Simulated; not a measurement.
# Pt6As2S6, a composed functional: a self-consistent calculation at fixed positions

Program: an electronic-structure code (development build), plane waves with its own PAW datasets. The cell is a known structure type with other elements put in, then strained and with its atoms displaced. It was generated, and needn't be a real material.

## Input

Lengths are in Å, energies in eV and positions fractional. Keys for the starting density, mixing and convergence are left out.

```yaml
crystal:
  lattice:
    - [5.359803, 3.048807, 2.953218]
    - [-5.440511, 3.242704, 2.894941]
    - [0.127566, -5.93373, 2.538727]
  atoms:
    - { symbol: Pt, position: [0.499145, 0.298367, 0.936506] }
    - { symbol: Pt, position: [0.934873, 0.48452, 0.288644] }
    - { symbol: Pt, position: [0.288247, 0.925196, 0.492977] }
    - { symbol: Pt, position: [0.434776, 0.807523, 0.003336] }
    - { symbol: Pt, position: [0.777366, 0.967208, 0.43444] }
    - { symbol: Pt, position: [0.971678, 0.42412, 0.781921] }
    - { symbol: As, position: [0.023622, 0.984328, 0.017638] }
    - { symbol: As, position: [0.522571, 0.510311, 0.526606] }
    - { symbol: S, position: [0.560757, 0.267592, 0.280219] }
    - { symbol: S, position: [0.298046, 0.591159, 0.271133] }
    - { symbol: S, position: [0.25464, 0.291606, 0.600649] }
    - { symbol: S, position: [0.791592, 0.755885, 0.116283] }
    - { symbol: S, position: [0.752941, 0.075738, 0.789718] }
    - { symbol: S, position: [0.076421, 0.795861, 0.765991] }
kpoints:
  mp_grid: { grid: [3, 3, 3], shift: [0.0, 0.0, 0.0] }
magnetization:
  spin_polarized: false
scf:
  occupations: { method: fermi_dirac }
  lower_state_search: "off"
hamiltonian:
  pseudopotentials: { kind: paw }
  xc: { exchange: r2scan, correlation: pbesol }
basis:
  ecutwfc: 500
```

## Result

- Free energy: -90487.8123 eV per cell, -6463.4152 eV per atom (its zero depends on the PAW datasets)
- Energy extrapolated to zero smearing: -90487.6296 eV per cell
- Valence electrons: 174
- k-points at the start of the run: 14
- Spin: not polarised

Electrons near each atom are the smooth valence density's integral over a sphere (radii in Å: Pt 1.40, As 1.40, S 1.32). The spheres may overlap, only waves up to 11 Å⁻¹ are summed, and the values aren't ionic charges.

| Atom | Electrons |
|---|---|
| Pt 1 | 16.96 |
| Pt 2 | 16.73 |
| Pt 3 | 16.79 |
| Pt 4 | 16.73 |
| Pt 5 | 17.08 |
| Pt 6 | 16.70 |
| As 7 | 14.48 |
| As 8 | 14.32 |
| S 9 | 5.66 |
| S 10 | 5.43 |
| S 11 | 5.38 |
| S 12 | 5.55 |
| S 13 | 5.42 |
| S 14 | 5.73 |

Long-wave Fourier components of the smooth valence density, as its integral over the cell times exp(-iG·r), in electrons:

| h k l | d, Å | Re | Im |
|---|---|---|---|
| 0 1 0 | 6.360 | 0.65 | 3.89 |
| 1 0 0 | 6.339 | -1.77 | 2.47 |
| 0 0 1 | 5.897 | -0.62 | -0.77 |
| 1 -1 0 | 5.397 | -10.4 | -5.63 |
| 0 1 -1 | 5.352 | -11.0 | -0.23 |
| 1 0 -1 | 5.185 | -7.95 | -1.43 |
| 1 1 -1 | 4.130 | 1.49 | -2.18 |
| 1 -1 1 | 4.050 | -0.40 | -4.14 |
| 1 1 0 | 3.926 | 9.48 | -4.36 |
| 1 -1 -1 | 3.916 | -2.47 | -4.27 |
| 1 0 1 | 3.777 | 8.09 | -3.33 |
| 0 1 1 | 3.726 | 14.8 | -5.07 |
| 0 2 -1 | 3.324 | -26.7 | 14.6 |
| 1 -2 0 | 3.275 | 27.2 | 12.2 |

This state isn't known to be the ground state.
